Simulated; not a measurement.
# K4Ag2As2, a composed functional: a self-consistent calculation at fixed positions

Program: an electronic-structure code (development build), plane waves with its own PAW datasets. The cell is disordered. It was generated, and needn't be a real material.

## Input

Lengths are in Å, energies in eV and positions fractional. Keys for the starting density, mixing and convergence are left out.

```yaml
crystal:
  lattice:
    - [6.84156, 1.47003, -0.959789]
    - [0.620218, 5.413134, 0.340094]
    - [0.17022, 0.558699, 7.13407]
  atoms:
    - { symbol: K, position: [0.205628, 0.814823, 0.306316] }
    - { symbol: K, position: [0.73188, 0.711298, 0.441538] }
    - { symbol: K, position: [0.466907, 0.247862, 0.667624] }
    - { symbol: K, position: [0.059229, 0.394506, 0.944077] }
    - { symbol: Ag, position: [0.512439, 0.321301, 0.136593] }
    - { symbol: Ag, position: [0.946622, 0.092995, 0.61411] }
    - { symbol: As, position: [0.797659, 0.916137, 0.036061] }
    - { symbol: As, position: [0.582513, 0.66661, 0.857137] }
kpoints:
  mp_grid: { grid: [3, 4, 3], shift: [0.0, 0.0, 0.5] }
magnetization:
  spin_polarized: false
scf:
  occupations: { method: gaussian, width: 0.2844 }
  lower_state_search: "off"
hamiltonian:
  pseudopotentials: { kind: paw }
  xc: { exchange: rpw86, correlation: pbe }
basis:
  ecutwfc: 420
```

## Result

- Free energy: -31272.9969 eV per cell, -3909.1246 eV per atom (its zero depends on the PAW datasets)
- Energy extrapolated to zero smearing: -31272.9103 eV per cell
- Valence electrons: 104
- k-points at the start of the run: 19
- Spin: not polarised

Electrons near each atom are the smooth valence density's integral over a sphere (radii in Å: K 1.40, Ag 1.40, As 1.40). The spheres may overlap, only waves up to 11 Å⁻¹ are summed, and the values aren't ionic charges.

| Atom | Electrons |
|---|---|
| K 1 | 7.86 |
| K 2 | 7.89 |
| K 3 | 7.89 |
| K 4 | 7.88 |
| Ag 5 | 18.00 |
| Ag 6 | 17.97 |
| As 7 | 13.90 |
| As 8 | 13.89 |

Long-wave Fourier components of the smooth valence density, as the integral over the cell of the density times exp(-iG·r), in electrons:

| h k l | d, Å | Re | Im |
|---|---|---|---|
| 0 0 1 | 7.006 | 13.9 | 5.36 |
| 1 0 0 | 6.645 | -7.90 | 23.0 |
| 1 0 -1 | 5.225 | -9.57 | -0.74 |
| 0 1 0 | 5.108 | 7.00 | -4.19 |
| 1 1 0 | 4.895 | 13.3 | 11.0 |
| 0 1 1 | 4.538 | -9.11 | 4.53 |
| 1 0 1 | 4.499 | -21.7 | 14.1 |
| 1 1 1 | 4.140 | 7.96 | 10.6 |
| 1 1 -1 | 3.896 | -28.0 | 14.9 |
| 0 1 -1 | 3.811 | -13.9 | -1.25 |
| 1 -1 0 | 3.531 | 30.7 | 6.03 |
| 0 0 2 | 3.503 | 8.58 | -15.4 |
| 1 -1 -1 | 3.449 | 23.7 | -6.15 |
| 2 1 0 | 3.325 | 0.57 | -14.7 |

This state isn't known to be the ground state.
